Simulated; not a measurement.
# K3Ga5F6Li4S8, r2SCAN: a self-consistent calculation at fixed positions

Program: an electronic-structure code (development build), plane waves with its own PAW datasets. The cell is a stack of two films. It was generated, and needn't be a real material.

## Input

Lengths are in Å, energies in eV and positions fractional. Keys for the starting density, mixing and convergence are left out.

```yaml
crystal:
  lattice:
    - [6.373415, 0.080365, -0.055059]
    - [-0.078485, -6.280117, 0.046955]
    - [-0.116132, -0.101413, 13.365548]
  atoms:
    - { symbol: K, position: [0.062073, 0.6489, 0.091246] }
    - { symbol: K, position: [0.534159, 0.160769, 0.092484] }
    - { symbol: K, position: [0.549961, 0.62085, 0.238288] }
    - { symbol: Ga, position: [0.068266, 0.154016, 0.255142] }
    - { symbol: F, position: [0.845559, 0.963725, 0.240907] }
    - { symbol: F, position: [0.0681, 0.196844, 0.127157] }
    - { symbol: F, position: [0.272637, 0.403392, 0.244782] }
    - { symbol: F, position: [0.554793, 0.654781, 0.072895] }
    - { symbol: F, position: [0.266147, 0.931089, 0.250796] }
    - { symbol: F, position: [0.84957, 0.403701, 0.251492] }
    - { symbol: Ga, position: [0.557839, 0.014182, 0.421672] }
    - { symbol: Ga, position: [0.415462, 0.568488, 0.563059] }
    - { symbol: Ga, position: [0.907448, 0.516166, 0.721646] }
    - { symbol: Ga, position: [0.054545, 0.042918, 0.889282] }
    - { symbol: Li, position: [0.906425, 0.564884, 0.418287] }
    - { symbol: Li, position: [0.070114, 0.045519, 0.574929] }
    - { symbol: Li, position: [0.546279, 0.028342, 0.733081] }
    - { symbol: Li, position: [0.37921, 0.541744, 0.878381] }
    - { symbol: S, position: [0.543984, 0.407167, 0.427244] }
    - { symbol: S, position: [0.437645, 0.849164, 0.570278] }
    - { symbol: S, position: [0.951415, 0.932063, 0.729742] }
    - { symbol: S, position: [0.059842, 0.402626, 0.8644] }
    - { symbol: S, position: [0.396183, 0.933974, 0.881731] }
    - { symbol: S, position: [0.582116, 0.436527, 0.718933] }
    - { symbol: S, position: [0.075894, 0.423194, 0.582857] }
    - { symbol: S, position: [0.873349, 0.93288, 0.412755] }
kpoints:
  mp_grid: { grid: [3, 3, 2], shift: [0.5, 0.5, 0.5] }
magnetization:
  spin_polarized: false
scf:
  occupations: { method: fermi_dirac }
  lower_state_search: "off"
hamiltonian:
  pseudopotentials: { kind: paw }
  xc: r2scan
basis:
  ecutwfc: 500
```

## Result

- Free energy: -36523.7046 eV per cell, -1404.7579 eV per atom (its zero depends on the PAW datasets)
- Energy extrapolated to zero smearing: -36523.6933 eV per cell
- Valence electrons: 194
- k-points at the start of the run: 9
- Spin: not polarised

Electrons near each atom are the smooth valence density's integral over a sphere (radii in Å: K 1.40, Ga 1.40, F 0.96, Li 1.40, S 1.32). The spheres may overlap, only waves up to 11 Å⁻¹ are summed, and the values aren't ionic charges.

| Atom | Electrons |
|---|---|
| K 1 | 7.78 |
| K 2 | 7.78 |
| K 3 | 8.06 |
| Ga 4 | 13.05 |
| F 5 | 6.77 |
| F 6 | 6.82 |
| F 7 | 6.73 |
| F 8 | 6.69 |
| F 9 | 6.71 |
| F 10 | 6.71 |
| Ga 11 | 12.05 |
| Ga 12 | 13.00 |
| Ga 13 | 12.36 |
| Ga 14 | 11.99 |
| Li 15 | 2.67 |
| Li 16 | 2.80 |
| Li 17 | 2.73 |
| Li 18 | 2.78 |
| S 19 | 5.34 |
| S 20 | 5.97 |
| S 21 | 5.30 |
| S 22 | 5.45 |
| S 23 | 5.30 |
| S 24 | 5.47 |
| S 25 | 5.43 |
| S 26 | 5.44 |

Long-wave Fourier components of the smooth valence density, as its integral over the cell times exp(-iG·r), in electrons:

| h k l | d, Å | Re | Im |
|---|---|---|---|
| 0 0 1 | 13.363 | -6.49 | -22.8 |
| 0 0 2 | 6.681 | -28.6 | -9.56 |
| 1 0 0 | 6.371 | 8.08 | -6.59 |
| 0 1 0 | 6.278 | 0.39 | -5.86 |
| 1 0 -1 | 5.790 | 20.0 | -14.2 |
| 0 1 1 | 5.715 | -3.24 | -19.8 |
| 1 0 1 | 5.713 | 19.1 | -3.96 |
| 0 1 -1 | 5.650 | 17.8 | 8.30 |
| 1 0 -2 | 4.651 | -26.6 | -10.6 |
| 0 1 2 | 4.609 | 9.81 | 41.6 |
| 1 0 2 | 4.572 | -34.6 | -1.50 |
| 0 1 -2 | 4.542 | -2.49 | -15.1 |
| 1 -1 0 | 4.529 | 13.4 | 16.8 |
| 0 0 3 | 4.454 | -17.5 | 15.8 |

This state isn't known to be the ground state.
